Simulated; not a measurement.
# Ir4Ce2Fe4, r2SCAN: a self-consistent calculation at fixed positions

Program: an electronic-structure code (development build), plane waves with its own PAW datasets. The cell is a known structure type with other elements put in, at an estimated volume. It was generated, and needn't be a real material.

## Input

Lengths are in Å, energies in eV and positions fractional. Keys for the starting density, mixing and convergence are left out.

```yaml
crystal:
  lattice:
    - [4.08185892, 0.0, 0.0]
    - [0.0, 4.08185892, 0.0]
    - [0.0, 0.0, 9.11273492]
  atoms:
    - { symbol: Ir, position: [0.0, 0.5, 0.6391] }
    - { symbol: Ir, position: [0.5, 0.0, 0.3609] }
    - { symbol: Ce, position: [0.0, 0.5, 0.2434] }
    - { symbol: Ce, position: [0.5, 0.0, 0.7566] }
    - { symbol: Fe, position: [0.0, 0.0, 0.5] }
    - { symbol: Fe, position: [0.5, 0.5, 0.5] }
    - { symbol: Ir, position: [0.0, 0.0, 0.0] }
    - { symbol: Ir, position: [0.5, 0.5, 0.0] }
    - { symbol: Fe, position: [0.0, 0.5, 0.894] }
    - { symbol: Fe, position: [0.5, 0.0, 0.106] }
kpoints:
  mp_grid: { grid: [5, 5, 2], shift: [0.5, 0.5, 0.0] }
magnetization:
  spin_polarized: false
scf:
  occupations: { method: fermi_dirac }
  lower_state_search: standard
hamiltonian:
  pseudopotentials: { kind: paw }
  xc: r2scan
basis:
  ecutwfc: 500
```

## Result

- Free energy: -78914.9471 eV per cell, -7891.4947 eV per atom (its zero depends on the PAW datasets)
- Energy extrapolated to zero smearing: -78914.6329 eV per cell
- Valence electrons: 156
- k-points at the start of the run: 12
- Spin: not polarised

Electrons near each atom are the smooth valence density's integral over a sphere (radii in Å: Ir 1.40, Ce 1.40, Fe 1.40). The spheres may overlap, only waves up to 11 Å⁻¹ are summed, and the values aren't ionic charges.

| Atom | Electrons |
|---|---|
| Ir 1 | 16.34 |
| Ir 2 | 16.34 |
| Ce 3 | 9.45 |
| Ce 4 | 9.45 |
| Fe 5 | 16.22 |
| Fe 6 | 16.22 |
| Ir 7 | 16.64 |
| Ir 8 | 16.64 |
| Fe 9 | 17.15 |
| Fe 10 | 17.15 |

Long-wave Fourier components of the smooth valence density, as its integral over the cell times exp(-iG·r), in electrons:

| h k l | d, Å | Re | Im |
|---|---|---|---|
| 0 0 1 | 9.113 | 5.73 | 0.00 |
| 0 0 2 | 4.556 | 40.5 | 0.00 |
| 0 1 1 | 3.725 | 0.00 | -21.6 |
| 0 1 -1 | 3.725 | 0.00 | 21.6 |
| 1 0 1 | 3.725 | 0.00 | 21.6 |
| 1 0 -1 | 3.725 | 0.00 | -21.6 |
| 0 1 2 | 3.040 | 0.00 | -1.83 |
| 0 1 -2 | 3.040 | 0.00 | 1.83 |
| 1 0 2 | 3.040 | 0.00 | 1.83 |
| 1 0 -2 | 3.040 | 0.00 | -1.83 |
| 0 0 3 | 3.038 | 3.86 | 0.00 |
| 1 1 0 | 2.886 | -8.40 | 0.00 |
| 1 -1 0 | 2.886 | -8.40 | 0.00 |
| 1 1 1 | 2.752 | -9.36 | 0.00 |

This state isn't known to be the ground state.
